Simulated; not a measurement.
# LuRu2Si2, r2SCAN: a self-consistent calculation at fixed positions

Program: an electronic-structure code (development build), plane waves with its own PAW datasets. The cell matches entry 1521571 of the Crystallography Open Database, at 1.044 times its volume per atom.

## Input

Lengths are in Å, energies in eV and positions fractional. Keys for the starting density, mixing and convergence are left out.

```yaml
crystal:
  lattice:
    - [0.0, 4.190688, 0.0]
    - [4.190688, 0.0, 0.0]
    - [2.095344, 2.095344, -4.773489]
  atoms:
    - { symbol: Lu, position: [0.0, 0.0, 0.0] }
    - { symbol: Ru, position: [0.75, 0.25, 0.5] }
    - { symbol: Ru, position: [0.25, 0.75, 0.5] }
    - { symbol: Si, position: [0.278, 0.278, 0.444] }
    - { symbol: Si, position: [0.722, 0.722, 0.556] }
kpoints:
  mp_grid: { grid: [5, 5, 4], shift: [0.5, 0.5, 0.0] }
magnetization:
  spin_polarized: false
scf:
  occupations: { method: gaussian, width: 0.0248 }
  lower_state_search: "off"
hamiltonian:
  pseudopotentials: { kind: paw }
  xc: r2scan
basis:
  ecutwfc: 500
```

## Result

- Free energy: -27800.5450 eV per cell, -5560.1090 eV per atom (its zero depends on the PAW datasets)
- Energy extrapolated to zero smearing: -27800.5437 eV per cell
- Valence electrons: 65
- k-points at the start of the run: 33
- Spin: not polarised

Electrons near each atom are the smooth valence density's integral over a sphere (radii in Å: Lu 1.40, Ru 1.40, Si 1.40). The spheres may overlap, only waves up to 11 Å⁻¹ are summed, and the values aren't ionic charges.

| Atom | Electrons |
|---|---|
| Lu 1 | 22.86 |
| Ru 2 | 16.24 |
| Ru 3 | 16.24 |
| Si 4 | 5.25 |
| Si 5 | 5.25 |

Long-wave Fourier components of the smooth valence density, as its integral over the cell times exp(-iG·r), in electrons:

| h k l | d, Å | Re | Im |
|---|---|---|---|
| 0 0 1 | 4.774 | -9.61 | 0.00 |
| 0 1 0 | 3.837 | 18.8 | 0.00 |
| 0 1 1 | 3.837 | 18.8 | 0.00 |
| 1 0 0 | 3.837 | 18.8 | 0.00 |
| 1 0 1 | 3.837 | 18.8 | 0.00 |
| 1 1 1 | 2.963 | -0.26 | 0.00 |
| 1 -1 0 | 2.963 | -0.26 | 0.00 |
| 0 1 2 | 2.534 | 15.8 | 0.00 |
| 0 1 -1 | 2.534 | 15.8 | 0.00 |
| 1 0 2 | 2.534 | 15.8 | 0.00 |
| 1 0 -1 | 2.534 | 15.8 | 0.00 |
| 1 1 0 | 2.518 | 30.4 | 0.00 |
| 1 1 2 | 2.518 | 30.4 | 0.00 |
| 1 -1 1 | 2.518 | 30.4 | 0.00 |

This state isn't known to be the ground state.
